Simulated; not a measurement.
# Ir3LaOs2, a composed functional: a self-consistent calculation at fixed positions

Program: an electronic-structure code (development build), plane waves with its own PAW datasets. The cell is a known structure type with other elements put in, at an estimated volume. It was generated, and needn't be a real material.

## Input

Lengths are in Å, energies in eV and positions fractional. Keys for the starting density, mixing and convergence are left out.

```yaml
crystal:
  lattice:
    - [5.401777, 0.0, 0.0]
    - [-2.700888, 4.678079, 0.0]
    - [0.0, 0.0, 3.77585]
  atoms:
    - { symbol: Ir, position: [0.5, 0.0, 0.5] }
    - { symbol: Ir, position: [0.5, 0.5, 0.5] }
    - { symbol: Ir, position: [0.0, 0.5, 0.5] }
    - { symbol: La, position: [0.0, 0.0, 0.0] }
    - { symbol: Os, position: [0.3333, 0.6667, 0.0] }
    - { symbol: Os, position: [0.6666, 0.3333, 0.0] }
kpoints:
  mp_grid: { grid: [2, 2, 3], shift: [0, 0, 0] }
magnetization:
  spin_polarized: false
scf:
  occupations: { method: fermi_dirac, width: 0.0316 }
hamiltonian:
  pseudopotentials: { kind: paw }
  xc: { preset: r2scan0, exx: 0.177 }
basis:
  ecutwfc: 500
```

## Result

The hybrid ran on the mesh above. Its free energy and density were then corrected to a 4×4×5 mesh, by adding the change that an r2SCAN run showed between the two meshes.

- Free energy: -64889.0430 eV per cell, -10814.8405 eV per atom (its zero depends on the PAW datasets)
- Valence electrons: 94
- k-points at the start of the run: 6
- Spin: not polarised

Electrons near each atom are the smooth valence density's integral over a sphere (radii in Å: Ir 1.40, La 1.40, Os 1.40). The spheres may overlap, only waves up to 11 Å⁻¹ are summed, and the values aren't ionic charges.

| Atom | Electrons |
|---|---|
| Ir 1 | 16.69 |
| Ir 2 | 16.69 |
| Ir 3 | 16.69 |
| La 4 | 8.31 |
| Os 5 | 15.64 |
| Os 6 | 15.64 |

Long-wave Fourier components of the smooth valence density, as its integral over the cell times exp(-iG·r), in electrons:

| h k l | d, Å | Re | Im |
|---|---|---|---|
| 0 1 0 | 4.678 | -19.1 | 0.00 |
| 1 0 0 | 4.678 | -19.1 | -0.01 |
| 1 -1 0 | 4.678 | -19.1 | -0.01 |
| 0 0 1 | 3.776 | -8.22 | 0.00 |
| 0 1 1 | 2.938 | 4.68 | 0.00 |
| 0 1 -1 | 2.938 | 4.68 | 0.00 |
| 1 0 1 | 2.938 | 4.66 | -0.01 |
| 1 0 -1 | 2.938 | 4.66 | -0.01 |
| 1 -1 1 | 2.938 | 4.66 | -0.01 |
| 1 -1 -1 | 2.938 | 4.66 | -0.01 |
| 1 1 0 | 2.701 | 10.3 | 0.01 |
| 1 -2 0 | 2.701 | 10.3 | 0.01 |
| 2 -1 0 | 2.701 | 10.3 | 0.02 |
| 0 2 0 | 2.339 | 17.7 | 0.00 |

This state isn't known to be the ground state.
